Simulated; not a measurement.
# NdSe, r2SCAN +U: a self-consistent calculation at fixed positions

Program: an electronic-structure code (development build), plane waves with its own PAW datasets. The cell is a known structure type with other elements put in, at an estimated volume. It was generated, and needn't be a real material.

## Input

Lengths are in Å, energies in eV and positions fractional. Keys for the starting density, mixing and convergence are left out.

```yaml
crystal:
  lattice:
    - [0.0, 3.1578212, 3.1578212]
    - [3.1578212, 0.0, 3.1578212]
    - [3.1578212, 3.1578212, 0.0]
  symmetry: { detect: false, time_reversal: true }
  atoms:
    - { symbol: Nd, position: [0.0, 0.0, 0.0], spin: 4.0 }
    - { symbol: Se, position: [0.5, 0.5, 0.5] }
kpoints:
  mp_grid: { grid: [5, 5, 5], shift: [0.0, 0.0, 0.0] }
magnetization:
  spin_polarized: true
scf:
  occupations: { method: gaussian, width: 0.0323 }
hamiltonian:
  pseudopotentials: { kind: paw }
  xc: r2scan
  hubbard:
    projectors: all-electron-ortho-atomic
    sites: [{ species: Nd, l: f, u_eff: 4.04 }]
basis:
  ecutwfc: 500
```

## Result

- Free energy: -12827.6024 eV per cell, -6413.8012 eV per atom (its zero depends on the PAW datasets)
- Energy extrapolated to zero smearing: -12827.6023 eV per cell
- Valence electrons: 30
- k-points at the start of the run: 63
- Spin: collinear
- Total spin moment of the cell: about 4.0 μB

Electrons near each atom are the smooth valence density's integral over a sphere (radii in Å: Nd 1.40, Se 1.40). The spheres may overlap, only waves up to 11 Å⁻¹ are summed, and the values aren't ionic charges. The spin moments are the program's own, from other spheres that don't overlap.

| Atom | Electrons | Spin moment, μB |
|---|---|---|
| Nd 1 | 11.68 | 3.85 |
| Se 2 | 15.12 | -0.05 |

Eigenvalues of the Hubbard occupation matrices (spin up; spin down):

- Nd 1 4f: 0.00 0.00 0.00 0.94 0.98 0.98 0.99; 0.00 0.00 0.00 0.00 0.00 0.00 0.00

Long-wave Fourier components of the smooth valence density, as its integral over the cell times exp(-iG·r), in electrons:

| h k l | d, Å | Re | Im |
|---|---|---|---|
| 0 0 1 | 3.646 | -4.04 | 0.00 |
| 0 1 0 | 3.646 | -4.04 | 0.00 |
| 1 0 0 | 3.646 | -4.04 | 0.00 |
| 1 1 1 | 3.646 | -4.04 | 0.00 |
| 0 1 1 | 3.158 | 18.5 | 0.00 |
| 1 0 1 | 3.158 | 18.5 | 0.00 |
| 1 1 0 | 3.158 | 18.5 | 0.00 |
| 1 2 1 | 2.233 | 12.9 | 0.00 |
| 2 1 1 | 2.233 | 12.9 | 0.00 |
| 0 1 -1 | 2.233 | 12.9 | 0.00 |
| 1 0 -1 | 2.233 | 12.9 | 0.00 |
| 1 1 2 | 2.233 | 12.9 | 0.00 |
| 1 -1 0 | 2.233 | 12.9 | 0.00 |
| 0 1 2 | 1.904 | -4.30 | 0.00 |

This state isn't known to be the ground state. An open f shell has many self-consistent states, and a run often ends in a higher one.
